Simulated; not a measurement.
# Br2Ge2S2, Hartree-Fock: a self-consistent calculation at fixed positions

Program: an electronic-structure code (development build), plane waves with its own PAW datasets. The cell is a known structure type with other elements put in, at an estimated volume. It was generated, and needn't be a real material.

## Input

Lengths are in Å, energies in eV and positions fractional. Keys for the starting density, mixing and convergence are left out.

```yaml
crystal:
  lattice:
    - [4.254843, 0.0, 0.0]
    - [0.0, 4.254843, 0.0]
    - [0.0, 0.0, 8.077824]
  atoms:
    - { symbol: Br, position: [0.75, 0.25, 0.0] }
    - { symbol: Br, position: [0.25, 0.75, 0.0] }
    - { symbol: Ge, position: [0.25, 0.25, 0.237] }
    - { symbol: Ge, position: [0.75, 0.75, 0.763] }
    - { symbol: S, position: [0.25, 0.25, 0.652] }
    - { symbol: S, position: [0.75, 0.75, 0.348] }
kpoints:
  mp_grid: { grid: [3, 3, 1], shift: [0, 0, 0] }
magnetization:
  spin_polarized: false
scf:
  occupations: { method: fermi_dirac }
hamiltonian:
  pseudopotentials: { kind: paw }
  xc: hf
basis:
  ecutwfc: 420
```

## Result

The hybrid ran on the mesh above. Its free energy and density were then corrected to a 4×4×3 mesh, by adding the change that a PBE run showed between the two meshes.

- Free energy: -15768.8272 eV per cell, -2628.1379 eV per atom (its zero depends on the PAW datasets)
- Valence electrons: 54
- k-points at the start of the run: 3
- Spin: not polarised

Electrons near each atom are the smooth valence density's integral over a sphere (radii in Å: Br 1.40, Ge 1.40, S 1.32). The spheres may overlap, only waves up to 11 Å⁻¹ are summed, and the values aren't ionic charges.

| Atom | Electrons |
|---|---|
| Br 1 | 6.27 |
| Br 2 | 6.27 |
| Ge 3 | 12.06 |
| Ge 4 | 12.06 |
| S 5 | 4.97 |
| S 6 | 4.97 |

Long-wave Fourier components of the smooth valence density, as its integral over the cell times exp(-iG·r), in electrons:

| h k l | d, Å | Re | Im |
|---|---|---|---|
| 0 0 1 | 8.078 | 8.28 | 0.00 |
| 0 0 2 | 4.039 | -15.1 | 0.00 |
| 0 1 1 | 3.764 | -15.2 | 0.00 |
| 0 1 -1 | 3.764 | 15.2 | 0.00 |
| 1 0 1 | 3.764 | -15.2 | 0.00 |
| 1 0 -1 | 3.764 | 15.2 | 0.00 |
| 1 1 0 | 3.009 | -17.8 | 0.00 |
| 1 -1 0 | 3.009 | 17.8 | 0.00 |
| 0 1 2 | 2.929 | -7.74 | 0.00 |
| 0 1 -2 | 2.929 | 7.74 | 0.00 |
| 1 0 2 | 2.929 | -7.74 | 0.00 |
| 1 0 -2 | 2.929 | 7.74 | 0.00 |
| 1 1 1 | 2.819 | 6.13 | 0.00 |
| 1 1 -1 | 2.819 | 6.13 | 0.00 |

This state isn't known to be the ground state.
